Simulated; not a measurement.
# P2Ni2Y, a composed functional: a self-consistent calculation at fixed positions

Program: an electronic-structure code (development build), plane waves with its own PAW datasets. The cell is strained, with displaced atoms. It was generated, and needn't be a real material.

## Input

Lengths are in Å, energies in eV and positions fractional. Keys for the starting density, mixing and convergence are left out.

```yaml
crystal:
  lattice:
    - [0.04927, 3.903219, 0.089003]
    - [3.972805, 0.04927, -0.008292]
    - [2.021063, 1.868629, -4.704922]
  atoms:
    - { symbol: P, position: [0.38226, 0.377691, 0.2483] }
    - { symbol: P, position: [0.639314, 0.626135, 0.755848] }
    - { symbol: Ni, position: [0.762764, 0.252839, 0.494387] }
    - { symbol: Ni, position: [0.243419, 0.743908, 0.500719] }
    - { symbol: "Y", position: [0.998225, 0.989555, 0.013048] }
kpoints:
  mp_grid: { grid: [5, 5, 4], shift: [0.5, 0.0, 0.5] }
magnetization:
  spin_polarized: false
scf:
  occupations: { method: fermi_dirac }
  lower_state_search: "off"
hamiltonian:
  pseudopotentials: { kind: paw }
  xc: { exchange: { b88: 0.89, rpw86: 0.11 }, correlation: pbesol }
basis:
  ecutwfc: 420
```

## Result

- Free energy: -17112.0915 eV per cell, -3422.4183 eV per atom (its zero depends on the PAW datasets)
- Energy extrapolated to zero smearing: -17112.0641 eV per cell
- Valence electrons: 57
- k-points at the start of the run: 50
- Spin: not polarised

Electrons near each atom are the smooth valence density's integral over a sphere (radii in Å: P 1.39, Ni 1.38, Y 1.40). The spheres may overlap, only waves up to 11 Å⁻¹ are summed, and the values aren't ionic charges.

| Atom | Electrons |
|---|---|
| P 1 | 4.97 |
| P 2 | 4.91 |
| Ni 3 | 18.05 |
| Ni 4 | 18.05 |
| Y 5 | 8.95 |

Long-wave Fourier components of the smooth valence density, as its integral over the cell times exp(-iG·r), in electrons:

| h k l | d, Å | Re | Im |
|---|---|---|---|
| 0 0 1 | 4.742 | -24.0 | -1.14 |
| 0 1 1 | 3.670 | 3.05 | -0.01 |
| 1 0 0 | 3.666 | 4.78 | 0.28 |
| 0 1 0 | 3.657 | 2.00 | 0.47 |
| 1 0 1 | 3.550 | 1.48 | -0.15 |
| 1 1 1 | 2.818 | -18.5 | -0.49 |
| 1 -1 0 | 2.748 | -18.6 | 0.35 |
| 1 0 -1 | 2.512 | 3.73 | 0.38 |
| 0 1 2 | 2.479 | 5.79 | -0.45 |
| 0 1 -1 | 2.467 | 6.61 | 0.59 |
| 1 1 0 | 2.454 | 28.3 | 0.10 |
| 1 -1 -1 | 2.415 | 28.0 | -0.98 |
| 1 0 2 | 2.403 | 5.53 | -0.70 |
| 1 1 2 | 2.392 | 27.9 | 0.18 |

This state isn't known to be the ground state.
